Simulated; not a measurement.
# Sb3Ti2Ni, r2SCAN with spin-orbit coupling: a self-consistent calculation at fixed positions

Program: an electronic-structure code (development build), plane waves with its own PAW datasets. The cell is a known structure type with other elements put in, at an estimated volume. It was generated, and needn't be a real material.

## Input

Lengths are in Å, energies in eV and positions fractional. Keys for the starting density, mixing and convergence are left out.

```yaml
crystal:
  lattice:
    - [3.854537, 0.0, 0.0]
    - [0.0, 3.854537, 0.0]
    - [0.0, 0.0, 8.491907]
  atoms:
    - { symbol: Sb, position: [0.0, 0.5, 0.3835] }
    - { symbol: Sb, position: [0.5, 0.0, 0.6165] }
    - { symbol: Ti, position: [0.0, 0.5, 0.7315] }
    - { symbol: Ti, position: [0.5, 0.0, 0.2685] }
    - { symbol: Sb, position: [0.5, 0.5, 0.0] }
    - { symbol: Ni, position: [0.0, 0.0, 0.0] }
kpoints:
  mp_grid: { grid: [5, 5, 2], shift: [0.0, 0.0, 0.0] }
magnetization:
  noncollinear: true
  spin_orbit: true
scf:
  occupations: { method: fermi_dirac, width: 0.0389 }
hamiltonian:
  pseudopotentials: { kind: paw_fr }
  xc: r2scan
basis:
  ecutwfc: 500
```

## Result

- Free energy: -30317.5646 eV per cell, -5052.9274 eV per atom (its zero depends on the PAW datasets)
- Energy extrapolated to zero smearing: -30317.5437 eV per cell
- Valence electrons: 87
- k-points at the start of the run: 12
- Spin: spinor wavefunctions, with every site's spin moment under 0.01 μB

Electrons near each atom are the smooth valence density's integral over a sphere (radii in Å: Sb 1.40, Ti 1.40, Ni 1.38). The spheres may overlap, only waves up to 11 Å⁻¹ are summed, and the values aren't ionic charges.

| Atom | Electrons |
|---|---|
| Sb 1 | 13.21 |
| Sb 2 | 13.21 |
| Ti 3 | 10.68 |
| Ti 4 | 10.68 |
| Sb 5 | 13.22 |
| Ni 6 | 17.46 |

Long-wave Fourier components of the smooth valence density, as its integral over the cell times exp(-iG·r), in electrons:

| h k l | d, Å | Re | Im |
|---|---|---|---|
| 0 0 1 | 8.492 | 7.96 | 0.00 |
| 0 0 2 | 4.246 | 11.5 | 0.00 |
| 0 1 0 | 3.854 | 4.43 | 0.00 |
| 1 0 0 | 3.854 | 4.43 | 0.00 |
| 0 1 1 | 3.510 | 4.59 | -2.69 |
| 0 1 -1 | 3.510 | 4.59 | 2.69 |
| 1 0 1 | 3.510 | 4.59 | 2.69 |
| 1 0 -1 | 3.510 | 4.59 | -2.69 |
| 0 1 2 | 2.854 | 4.82 | -13.7 |
| 0 1 -2 | 2.854 | 4.82 | 13.7 |
| 1 0 2 | 2.854 | 4.82 | 13.7 |
| 1 0 -2 | 2.854 | 4.82 | -13.7 |
| 0 0 3 | 2.831 | 36.4 | 0.00 |
| 1 1 0 | 2.726 | -8.46 | 0.00 |

A later search on this cell and these settings reached a lower state, so the state above isn't the ground state.
